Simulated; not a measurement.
# Si2La5F6, a composed functional: a self-consistent calculation at fixed positions

Program: an electronic-structure code (development build), plane waves with its own PAW datasets. The cell is a known structure type with other elements put in, then strained and with its atoms displaced. It was generated, and needn't be a real material.

## Input

Lengths are in Å, energies in eV and positions fractional. Keys for the starting density, mixing and convergence are left out.

```yaml
crystal:
  lattice:
    - [-0.004256, 3.828463, 0.000131]
    - [6.513716, -1.921504, 0.007618]
    - [2.586641, -0.00321, -9.032267]
  atoms:
    - { symbol: Si, position: [0.876923, 0.866241, 0.583075] }
    - { symbol: Si, position: [0.108572, 0.135619, 0.40156] }
    - { symbol: La, position: [0.368443, 0.733457, 0.387037] }
    - { symbol: La, position: [0.637127, 0.255089, 0.62242] }
    - { symbol: La, position: [0.326658, 0.627074, 0.82276] }
    - { symbol: La, position: [0.716873, 0.388312, 0.18756] }
    - { symbol: F, position: [0.048756, 0.040059, 0.26187] }
    - { symbol: F, position: [0.968363, 0.971445, 0.737675] }
    - { symbol: F, position: [0.294097, 0.688003, 0.067877] }
    - { symbol: F, position: [0.700233, 0.309015, 0.936978] }
    - { symbol: La, position: [0.000152, 0.992205, 0.983085] }
    - { symbol: F, position: [0.222372, 0.337921, 0.415655] }
    - { symbol: F, position: [0.834216, 0.654437, 0.560956] }
kpoints:
  mp_grid: { grid: [5, 3, 2], shift: [0.0, 0.5, 0.0] }
magnetization:
  spin_polarized: false
scf:
  occupations: { method: fermi_dirac }
  lower_state_search: "off"
hamiltonian:
  pseudopotentials: { kind: paw }
  xc: { exchange: r2scan, correlation: pbesol }
basis:
  ecutwfc: 500
```

## Result

- Free energy: -37523.7063 eV per cell, -2886.4389 eV per atom (its zero depends on the PAW datasets)
- Energy extrapolated to zero smearing: -37523.5801 eV per cell
- Valence electrons: 105
- k-points at the start of the run: 16
- Spin: not polarised

Electrons near each atom are the smooth valence density's integral over a sphere (radii in Å: Si 1.40, La 1.40, F 0.96). The spheres may overlap, only waves up to 11 Å⁻¹ are summed, and the values aren't ionic charges.

| Atom | Electrons |
|---|---|
| Si 1 | 6.42 |
| Si 2 | 8.00 |
| La 3 | 8.40 |
| La 4 | 8.35 |
| La 5 | 8.35 |
| La 6 | 8.38 |
| F 7 | 6.90 |
| F 8 | 6.86 |
| F 9 | 6.76 |
| F 10 | 6.74 |
| La 11 | 8.28 |
| F 12 | 7.08 |
| F 13 | 7.02 |

Long-wave Fourier components of the smooth valence density, as its integral over the cell times exp(-iG·r), in electrons:

| h k l | d, Å | Re | Im |
|---|---|---|---|
| 0 0 1 | 9.035 | -3.33 | -0.13 |
| 0 1 0 | 6.262 | -0.25 | 0.33 |
| 0 1 1 | 5.970 | -2.68 | 2.62 |
| 0 1 -1 | 4.591 | 5.27 | -1.84 |
| 0 0 2 | 4.518 | 4.60 | 2.99 |
| 0 1 2 | 4.260 | -4.78 | 3.44 |
| 1 -1 0 | 3.663 | 6.04 | -0.98 |
| 1 0 0 | 3.659 | 8.70 | -0.52 |
| 1 -1 -1 | 3.494 | -11.7 | 1.21 |
| 1 0 1 | 3.490 | -10.1 | -0.03 |
| 1 -1 1 | 3.304 | -6.28 | 0.71 |
| 1 0 -1 | 3.301 | 8.17 | 0.26 |
| 0 1 -2 | 3.264 | -10.9 | 1.61 |
| 0 2 1 | 3.247 | 9.72 | 1.46 |

This state isn't known to be the ground state.
